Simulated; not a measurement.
# Pb2Bi2Cl2O4, a composed functional: a self-consistent calculation at fixed positions

Program: an electronic-structure code (development build), plane waves with its own PAW datasets. The cell is a slab in vacuum. It was generated, and needn't be a real material.

## Input

Lengths are in Å, energies in eV and positions fractional. Keys for the starting density, mixing and convergence are left out.

```yaml
crystal:
  lattice:
    - [6.857711, 0.0, 0.0]
    - [2.367817, 5.186658, 0.0]
    - [0.0, 0.0, 21.22118491]
  atoms:
    - { symbol: Pb, position: [0.776518, 0.614232, 0.40814544] }
    - { symbol: Pb, position: [0.204013, 0.391328, 0.53441168] }
    - { symbol: Bi, position: [0.180127, 0.931181, 0.4042564] }
    - { symbol: Bi, position: [0.813564, 0.111224, 0.53732773] }
    - { symbol: Cl, position: [0.491698, 0.268319, 0.40054314] }
    - { symbol: Cl, position: [0.495223, 0.731002, 0.53721249] }
    - { symbol: O, position: [0.007899, 0.751456, 0.46831036] }
    - { symbol: O, position: [0.99615, 0.252854, 0.59945686] }
    - { symbol: O, position: [0.98975, 0.265052, 0.46773196] }
    - { symbol: O, position: [0.968923, 0.774388, 0.59819285] }
kpoints:
  mp_grid: { grid: [3, 4, 1], shift: [0.0, 0.0, 0.0] }
magnetization:
  spin_polarized: false
scf:
  occupations: { method: fermi_dirac }
  lower_state_search: "off"
hamiltonian:
  pseudopotentials: { kind: paw }
  xc: { exchange: { b88: 0.7, rpbe: 0.3 }, correlation: pbe }
efield:
  axis: 3
  dipole_correction: true
basis:
  ecutwfc: 420
```

## Result

- Free energy: -53186.2174 eV per cell, -5318.6217 eV per atom (its zero depends on the PAW datasets)
- Energy extrapolated to zero smearing: -53186.1054 eV per cell
- Valence electrons: 96
- k-points at the start of the run: 7
- Spin: not polarised

Electrons near each atom are the smooth valence density's integral over a sphere (radii in Å: Pb 1.40, Bi 1.40, Cl 1.28, O 0.95). The spheres may overlap, only waves up to 11 Å⁻¹ are summed, and the values aren't ionic charges.

| Atom | Electrons |
|---|---|
| Pb 1 | 11.82 |
| Pb 2 | 11.88 |
| Bi 3 | 12.63 |
| Bi 4 | 12.72 |
| Cl 5 | 6.15 |
| Cl 6 | 6.10 |
| O 7 | 5.57 |
| O 8 | 5.43 |
| O 9 | 5.63 |
| O 10 | 5.40 |

Long-wave Fourier components of the smooth valence density, as the integral over the cell of the density times exp(-iG·r), in electrons:

| h k l | d, Å | Re | Im |
|---|---|---|---|
| 0 0 1 | 21.221 | -85.2 | -7.18 |
| 0 0 2 | 10.611 | 57.3 | 9.90 |
| 0 0 3 | 7.074 | -23.5 | -6.40 |
| 1 0 0 | 6.238 | 25.8 | 1.32 |
| 1 0 1 | 5.985 | -24.4 | 3.18 |
| 1 0 -1 | 5.985 | -22.0 | -5.56 |
| 1 0 2 | 5.378 | 17.9 | -5.40 |
| 1 0 -2 | 5.378 | 14.4 | 6.96 |
| 0 0 4 | 5.305 | -4.29 | -1.62 |
| 0 1 0 | 5.187 | 1.73 | -2.36 |
| 1 1 0 | 5.185 | 2.96 | -2.82 |
| 0 1 1 | 5.038 | 3.94 | 2.49 |
| 0 1 -1 | 5.038 | -6.22 | 3.50 |
| 1 1 1 | 5.037 | -8.24 | 1.38 |

This state isn't known to be the ground state.
